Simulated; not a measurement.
# Br2Rb2F8, PBE with spin-orbit coupling: a self-consistent calculation at fixed positions

Program: an electronic-structure code (development build), plane waves with its own PAW datasets. The cell is strained, with displaced atoms. It was generated, and needn't be a real material.

## Input

Lengths are in Å, energies in eV and positions fractional. Keys for the starting density, mixing and convergence are left out.

```yaml
crystal:
  lattice:
    - [-0.037814, 6.250484, -0.021883]
    - [6.266635, -0.037814, -0.025838]
    - [3.137927, 3.126252, -5.707176]
  atoms:
    - { symbol: Br, position: [0.501195, 0.998849, 0.001299] }
    - { symbol: Br, position: [0.99513, 0.496201, 0.000163] }
    - { symbol: Rb, position: [0.246071, 0.247621, 0.504461] }
    - { symbol: Rb, position: [0.744597, 0.752522, 0.504475] }
    - { symbol: F, position: [0.778591, 0.268649, 0.761921] }
    - { symbol: F, position: [0.271938, 0.468612, 0.757244] }
    - { symbol: F, position: [0.472785, 0.970477, 0.758975] }
    - { symbol: F, position: [0.968362, 0.770379, 0.767496] }
    - { symbol: F, position: [0.728188, 0.529835, 0.237921] }
    - { symbol: F, position: [0.232638, 0.735356, 0.232034] }
    - { symbol: F, position: [0.03321, 0.236218, 0.232006] }
    - { symbol: F, position: [0.53114, 0.027284, 0.236319] }
kpoints:
  mp_grid: { grid: [4, 4, 3], shift: [0.0, 0.0, 0.0] }
magnetization:
  noncollinear: true
  spin_orbit: true
scf:
  occupations: { method: gaussian, width: 0.0211 }
hamiltonian:
  pseudopotentials: { kind: paw_fr }
  xc: pbe
basis:
  ecutwfc: 420
```

## Result

- Free energy: -18567.3057 eV per cell, -1547.2755 eV per atom (its zero depends on the PAW datasets)
- Energy extrapolated to zero smearing: -18567.3057 eV per cell
- Valence electrons: 88
- k-points at the start of the run: 26
- Spin: spinor wavefunctions, with every site's spin moment under 0.01 μB

Electrons near each atom are the smooth valence density's integral over a sphere (radii in Å: Br 1.40, Rb 1.40, F 0.96). The spheres may overlap, only waves up to 11 Å⁻¹ are summed, and the values aren't ionic charges.

| Atom | Electrons |
|---|---|
| Br 1 | 6.76 |
| Br 2 | 6.68 |
| Rb 3 | 7.48 |
| Rb 4 | 7.48 |
| F 5 | 6.68 |
| F 6 | 6.67 |
| F 7 | 6.68 |
| F 8 | 6.69 |
| F 9 | 6.68 |
| F 10 | 6.70 |
| F 11 | 6.69 |
| F 12 | 6.69 |

Long-wave Fourier components of the smooth valence density, as its integral over the cell times exp(-iG·r), in electrons:

| h k l | d, Å | Re | Im |
|---|---|---|---|
| 0 0 1 | 5.683 | 0.78 | 0.45 |
| 0 1 1 | 5.507 | 0.18 | 0.23 |
| 1 0 1 | 5.493 | 0.44 | 0.62 |
| 0 1 0 | 5.468 | 0.27 | -0.08 |
| 1 0 0 | 5.460 | -0.04 | 0.22 |
| 1 -1 0 | 4.452 | -13.7 | 0.97 |
| 1 1 1 | 4.399 | -13.7 | -0.20 |
| 1 -1 -1 | 3.506 | -17.4 | -0.87 |
| 1 -1 1 | 3.503 | -18.2 | 0.11 |
| 1 1 2 | 3.497 | -17.9 | 0.55 |
| 1 1 0 | 3.460 | -17.7 | -0.89 |
| 0 1 2 | 3.254 | -0.28 | 0.05 |
| 1 0 2 | 3.250 | -0.84 | 0.44 |
| 0 1 -1 | 3.230 | -0.18 | 0.08 |

This state isn't known to be the ground state.
